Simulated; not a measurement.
# Bi3Si3, PBE: a self-consistent calculation at fixed positions

Program: an electronic-structure code (development build), plane waves with its own PAW datasets. The system is an isolated atom, molecule or cluster in a periodic box.

## Input

Lengths are in Å, energies in eV and positions fractional. Keys for the starting density, mixing and convergence are left out.

```yaml
crystal:
  lattice:
    - [10.458124, 0.0, 0.0]
    - [0.0, 11.962446, 0.0]
    - [0.0, 0.0, 12.833669]
  atoms:
    - { symbol: Bi, position: [0.5982343, 0.493402108, 0.437179654] }
    - { symbol: Si, position: [0.400573002, 0.511849799, 0.562977377] }
    - { symbol: Si, position: [0.46633426, 0.54084587, 0.276246956] }
    - { symbol: Si, position: [0.661004041, 0.703634033, 0.472900003] }
    - { symbol: Bi, position: [0.536436442, 0.456283358, 0.723753044] }
    - { symbol: Bi, position: [0.338995959, 0.296365967, 0.527379686] }
kpoints:
  mp_grid: { grid: [1, 1, 1], shift: [0.0, 0.0, 0.0] }
magnetization:
  spin_polarized: true
scf:
  occupations: { method: fermi_dirac, width: 0.0101 }
hamiltonian:
  pseudopotentials: { kind: paw }
  xc: pbe
basis:
  ecutwfc: 420
```

## Result

- Free energy: -39086.4198 eV per cell, -6514.4033 eV per atom (its zero depends on the PAW datasets)
- Energy extrapolated to zero smearing: -39086.4197 eV per cell
- Valence electrons: 57
- k-points at the start of the run: 1
- Spin: collinear
- Total spin moment of the cell: about 5.0 μB

Electrons near each atom are the smooth valence density's integral over a sphere (radii in Å: Bi 1.40, Si 1.40). The spheres may overlap, only waves up to 11 Å⁻¹ are summed, and the values aren't ionic charges. The spin moments are the program's own, from other spheres that don't overlap.

| Atom | Electrons | Spin moment, μB |
|---|---|---|
| Bi 1 | 12.99 | 0.04 |
| Si 2 | 3.12 | 0.13 |
| Si 3 | 2.80 | 0.39 |
| Si 4 | 2.75 | 0.47 |
| Bi 5 | 12.75 | 0.28 |
| Bi 6 | 12.72 | 0.37 |

Long-wave Fourier components of the smooth valence density, as its integral over the cell times exp(-iG·r), in electrons:

| h k l | d, Å | Re | Im |
|---|---|---|---|
| 0 0 1 | 12.834 | -37.5 | 8.22 |
| 0 1 0 | 11.962 | -40.4 | -13.3 |
| 1 0 0 | 10.458 | -41.0 | -0.42 |
| 0 1 1 | 8.751 | 30.4 | 4.14 |
| 0 1 -1 | 8.751 | 16.3 | 16.7 |
| 1 0 1 | 8.107 | 26.7 | -4.81 |
| 1 0 -1 | 8.107 | 21.7 | 10.1 |
| 1 1 0 | 7.873 | 19.8 | 2.56 |
| 1 -1 0 | 7.873 | 43.8 | -13.6 |
| 1 1 1 | 6.711 | -10.9 | 3.02 |
| 1 1 -1 | 6.711 | 1.37 | -7.83 |
| 1 -1 1 | 6.711 | -24.6 | 15.9 |
| 1 -1 -1 | 6.711 | -33.4 | 1.77 |
| 0 0 2 | 6.417 | 11.1 | 0.35 |

This state isn't known to be the ground state.
